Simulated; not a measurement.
# SeNa2, r2SCAN: a self-consistent calculation at fixed positions

Program: an electronic-structure code (development build), plane waves with its own PAW datasets. The cell is a slab in vacuum. It was generated, and needn't be a real material.

## Input

Lengths are in Å, energies in eV and positions fractional. Keys for the starting density, mixing and convergence are left out.

```yaml
crystal:
  lattice:
    - [4.864716, 0.0, 0.0]
    - [2.430145, 4.213344, 0.0]
    - [0.0, 0.0, 19.97288233]
  atoms:
    - { symbol: Se, position: [0.327027, 0.275231, 0.57442297] }
    - { symbol: Na, position: [0.281232, 0.300587, 0.42557703] }
    - { symbol: Na, position: [0.967403, 0.956627, 0.51492688] }
kpoints:
  mp_grid: { grid: [4, 4, 1], shift: [0.0, 0.0, 0.0] }
magnetization:
  spin_polarized: false
scf:
  occupations: { method: cold, width: 0.0548 }
  lower_state_search: "off"
hamiltonian:
  pseudopotentials: { kind: paw }
  xc: r2scan
efield:
  axis: 3
  dipole_correction: true
basis:
  ecutwfc: 500
```

## Result

- Free energy: -8455.4867 eV per cell, -2818.4956 eV per atom (its zero depends on the PAW datasets)
- Energy extrapolated to zero smearing: -8455.4854 eV per cell
- Valence electrons: 34
- k-points at the start of the run: 10
- Spin: not polarised

Electrons near each atom are the smooth valence density's integral over a sphere (radii in Å: Se 1.40, Na 1.40). The spheres may overlap, only waves up to 11 Å⁻¹ are summed, and the values aren't ionic charges.

| Atom | Electrons |
|---|---|
| Se 1 | 14.76 |
| Na 2 | 8.19 |
| Na 3 | 8.21 |

Long-wave Fourier components of the smooth valence density, as its integral over the cell times exp(-iG·r), in electrons:

| h k l | d, Å | Re | Im |
|---|---|---|---|
| 0 0 1 | 19.973 | -30.9 | 4.11 |
| 0 0 2 | 9.986 | 22.7 | -7.30 |
| 0 0 3 | 6.658 | -11.9 | 8.92 |
| 0 0 4 | 4.993 | 1.12 | -8.78 |
| 1 0 0 | 4.214 | -0.29 | -17.2 |
| 0 1 0 | 4.213 | 2.74 | -17.9 |
| 1 1 0 | 4.212 | -10.3 | 14.8 |
| 1 0 1 | 4.123 | 1.24 | 13.8 |
| 1 0 -1 | 4.123 | -2.21 | 16.5 |
| 0 1 1 | 4.123 | -0.78 | 16.4 |
| 0 1 -1 | 4.123 | -5.55 | 14.9 |
| 1 1 1 | 4.121 | 6.31 | -14.6 |
| 1 1 -1 | 4.121 | 10.6 | -12.3 |
| 0 0 5 | 3.995 | 7.11 | 7.35 |

This state isn't known to be the ground state.
